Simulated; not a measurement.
# NiSnF6, a composed functional: a self-consistent calculation at fixed positions

Program: an electronic-structure code (development build), plane waves with its own PAW datasets. The cell is a slab in vacuum. It was generated, and needn't be a real material.

## Input

Lengths are in Å, energies in eV and positions fractional. Keys for the starting density, mixing and convergence are left out.

```yaml
crystal:
  lattice:
    - [5.243265, 0.0, 0.0]
    - [2.525061, 4.583235, 0.0]
    - [0.0, 0.0, 20.57302734]
  atoms:
    - { symbol: Ni, position: [0.431856, 0.51564, 0.41316234] }
    - { symbol: Sn, position: [0.769747, 0.830822, 0.51280036] }
    - { symbol: F, position: [0.11957, 0.53096, 0.57719075] }
    - { symbol: F, position: [0.640262, 0.209276, 0.57864781] }
    - { symbol: F, position: [0.492486, 0.709825, 0.58683767] }
    - { symbol: F, position: [0.424326, 0.062126, 0.47323429] }
    - { symbol: F, position: [0.836587, 0.467985, 0.47365372] }
    - { symbol: F, position: [0.079405, 0.878745, 0.4691138] }
kpoints:
  mp_grid: { grid: [4, 4, 1], shift: [0.5, 0.0, 0.0] }
magnetization:
  spin_polarized: true
scf:
  occupations: { method: fermi_dirac, width: 0.028 }
hamiltonian:
  pseudopotentials: { kind: paw }
  xc: { exchange: slater, correlation: pbe }
efield:
  axis: 3
  dipole_correction: true
basis:
  ecutwfc: 420
```

## Result

- Free energy: -16261.0896 eV per cell, -2032.6362 eV per atom (its zero depends on the PAW datasets)
- Energy extrapolated to zero smearing: -16261.0636 eV per cell
- Valence electrons: 74
- k-points at the start of the run: 8
- Spin: collinear
- Total spin moment of the cell: about 2.0 μB

Electrons near each atom are the smooth valence density's integral over a sphere (radii in Å: Ni 1.38, Sn 1.40, F 0.96). The spheres may overlap, only waves up to 11 Å⁻¹ are summed, and the values aren't ionic charges. The spin moments are the program's own, from other spheres that don't overlap.

| Atom | Electrons | Spin moment, μB |
|---|---|---|
| Ni 1 | 16.73 | 1.00 |
| Sn 2 | 12.80 | 0.00 |
| F 3 | 6.47 | 0.24 |
| F 4 | 6.46 | 0.26 |
| F 5 | 6.39 | 0.47 |
| F 6 | 6.71 | 0.00 |
| F 7 | 6.64 | 0.01 |
| F 8 | 6.63 | 0.01 |

Long-wave Fourier components of the smooth valence density, as the integral over the cell of the density times exp(-iG·r), in electrons:

| h k l | d, Å | Re | Im |
|---|---|---|---|
| 0 0 1 | 20.573 | -67.8 | -1.42 |
| 0 0 2 | 10.287 | 51.1 | 2.73 |
| 0 0 3 | 6.858 | -29.0 | -3.92 |
| 0 0 4 | 5.143 | 7.48 | 5.07 |
| 1 0 0 | 4.592 | -15.3 | 3.54 |
| 0 1 0 | 4.583 | -12.4 | 12.5 |
| 1 1 0 | 4.510 | 5.86 | 10.4 |
| 1 0 1 | 4.482 | 7.93 | -0.58 |
| 1 0 -1 | 4.482 | 16.9 | -8.11 |
| 0 1 1 | 4.474 | 8.96 | -7.17 |
| 0 1 -1 | 4.474 | 9.94 | -16.4 |
| 1 1 1 | 4.405 | -3.86 | -16.3 |
| 1 1 -1 | 4.405 | -3.16 | -2.30 |
| 1 0 2 | 4.194 | 3.01 | 0.25 |

This state isn't known to be the ground state.
